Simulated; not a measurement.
# Nd2Cu2O2S2, PBE: a self-consistent calculation at fixed positions

Program: an electronic-structure code (development build), plane waves with its own PAW datasets. The cell is strained, with displaced atoms. It was generated, and needn't be a real material.

## Input

Lengths are in Å, energies in eV and positions fractional. Keys for the starting density, mixing and convergence are left out.

```yaml
crystal:
  lattice:
    - [3.852433, -0.008373, 0.006693]
    - [-0.008373, 3.88176, -0.005839]
    - [0.014392, -0.012556, 8.307284]
  atoms:
    - { symbol: Nd, position: [0.267541, 0.268479, 0.153103] }
    - { symbol: Nd, position: [0.735571, 0.731453, 0.848822] }
    - { symbol: Cu, position: [0.23602, 0.781634, 0.496982] }
    - { symbol: Cu, position: [0.750717, 0.221191, 0.504273] }
    - { symbol: O, position: [0.246569, 0.737695, 0.012834] }
    - { symbol: O, position: [0.728889, 0.230167, 0.991215] }
    - { symbol: S, position: [0.252787, 0.268206, 0.682371] }
    - { symbol: S, position: [0.736241, 0.719302, 0.328914] }
kpoints:
  mp_grid: { grid: [5, 5, 2], shift: [0.5, 0.0, 0.5] }
magnetization:
  spin_polarized: false
scf:
  occupations: { method: fermi_dirac }
  lower_state_search: "off"
hamiltonian:
  pseudopotentials: { kind: paw }
  xc: pbe
basis:
  ecutwfc: 420
```

## Result

- Free energy: -30858.5713 eV per cell, -3857.3214 eV per atom (its zero depends on the PAW datasets)
- Energy extrapolated to zero smearing: -30857.9959 eV per cell
- Valence electrons: 90
- k-points at the start of the run: 25
- Spin: not polarised

Electrons near each atom are the smooth valence density's integral over a sphere (radii in Å: Nd 1.40, Cu 1.40, O 0.95, S 1.32). The spheres may overlap, only waves up to 11 Å⁻¹ are summed, and the values aren't ionic charges.

| Atom | Electrons |
|---|---|
| Nd 1 | 11.66 |
| Nd 2 | 11.61 |
| Cu 3 | 18.65 |
| Cu 4 | 18.65 |
| O 5 | 5.72 |
| O 6 | 5.72 |
| S 7 | 5.44 |
| S 8 | 5.47 |

Long-wave Fourier components of the smooth valence density, as its integral over the cell times exp(-iG·r), in electrons:

| h k l | d, Å | Re | Im |
|---|---|---|---|
| 0 0 1 | 8.307 | -15.3 | 0.08 |
| 0 0 2 | 4.154 | 32.2 | -0.11 |
| 0 1 0 | 3.882 | 3.16 | -0.09 |
| 1 0 0 | 3.852 | -1.19 | 0.01 |
| 0 1 -1 | 3.521 | -0.78 | -0.35 |
| 0 1 1 | 3.513 | -11.7 | 0.26 |
| 1 0 1 | 3.499 | -10.9 | 0.06 |
| 1 0 -1 | 3.490 | 5.43 | -0.47 |
| 0 1 -2 | 2.840 | 21.8 | 0.47 |
| 0 1 2 | 2.832 | -8.69 | 0.27 |
| 1 0 2 | 2.829 | -13.6 | 0.37 |
| 1 0 -2 | 2.820 | 16.3 | 0.51 |
| 0 0 3 | 2.769 | -26.6 | -0.27 |
| 1 -1 0 | 2.740 | -19.6 | -1.31 |

This state isn't known to be the ground state.
